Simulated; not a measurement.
# B2I2, r2SCAN: a self-consistent calculation at fixed positions

Program: an electronic-structure code (development build), plane waves with its own PAW datasets. The cell is a known structure type with other elements put in, then strained and with its atoms displaced. It was generated, and needn't be a real material.

## Input

Lengths are in Å, energies in eV and positions fractional. Keys for the starting density, mixing and convergence are left out.

```yaml
crystal:
  lattice:
    - [5.0411, -0.089553, 0.038441]
    - [-2.598105, 4.295951, 0.038895]
    - [0.054199, 0.094614, 7.075151]
  atoms:
    - { symbol: B, position: [0.361745, 0.682088, 0.065585] }
    - { symbol: B, position: [0.661604, 0.345488, 0.915028] }
    - { symbol: I, position: [0.348009, 0.665028, 0.32317] }
    - { symbol: I, position: [0.672985, 0.303803, 0.672677] }
kpoints:
  mp_grid: { grid: [4, 4, 3], shift: [0.5, 0.0, 0.0] }
magnetization:
  spin_polarized: false
scf:
  occupations: { method: fermi_dirac, width: 0.0143 }
  lower_state_search: "off"
hamiltonian:
  pseudopotentials: { kind: paw }
  xc: r2scan
basis:
  ecutwfc: 500
```

## Result

- Free energy: -15359.7364 eV per cell, -3839.9341 eV per atom (its zero depends on the PAW datasets)
- Energy extrapolated to zero smearing: -15359.7355 eV per cell
- Valence electrons: 40
- k-points at the start of the run: 24
- Spin: not polarised

Electrons near each atom are the smooth valence density's integral over a sphere (radii in Å: B 1.15, I 1.40). The spheres may overlap, only waves up to 11 Å⁻¹ are summed, and the values aren't ionic charges.

| Atom | Electrons |
|---|---|
| B 1 | 2.66 |
| B 2 | 2.89 |
| I 3 | 15.40 |
| I 4 | 15.49 |

Long-wave Fourier components of the smooth valence density, as its integral over the cell times exp(-iG·r), in electrons:

| h k l | d, Å | Re | Im |
|---|---|---|---|
| 0 0 1 | 7.072 | -9.03 | 0.08 |
| 1 -1 0 | 4.404 | -15.8 | 2.27 |
| 1 0 0 | 4.266 | -15.7 | 1.06 |
| 0 1 0 | 4.248 | -12.7 | -0.87 |
| 1 -1 -1 | 3.739 | -14.1 | 2.15 |
| 1 -1 1 | 3.738 | 23.3 | -3.57 |
| 1 0 1 | 3.698 | -15.3 | 0.70 |
| 0 1 1 | 3.687 | 23.0 | 2.59 |
| 1 0 -1 | 3.610 | 22.4 | -1.71 |
| 0 1 -1 | 3.598 | -16.8 | -0.82 |
| 0 0 2 | 3.536 | -11.4 | -0.05 |
| 1 0 2 | 2.760 | 16.7 | -0.87 |
| 1 -1 -2 | 2.758 | 16.5 | -3.31 |
| 1 -1 2 | 2.757 | -5.68 | 0.98 |

This state isn't known to be the ground state.
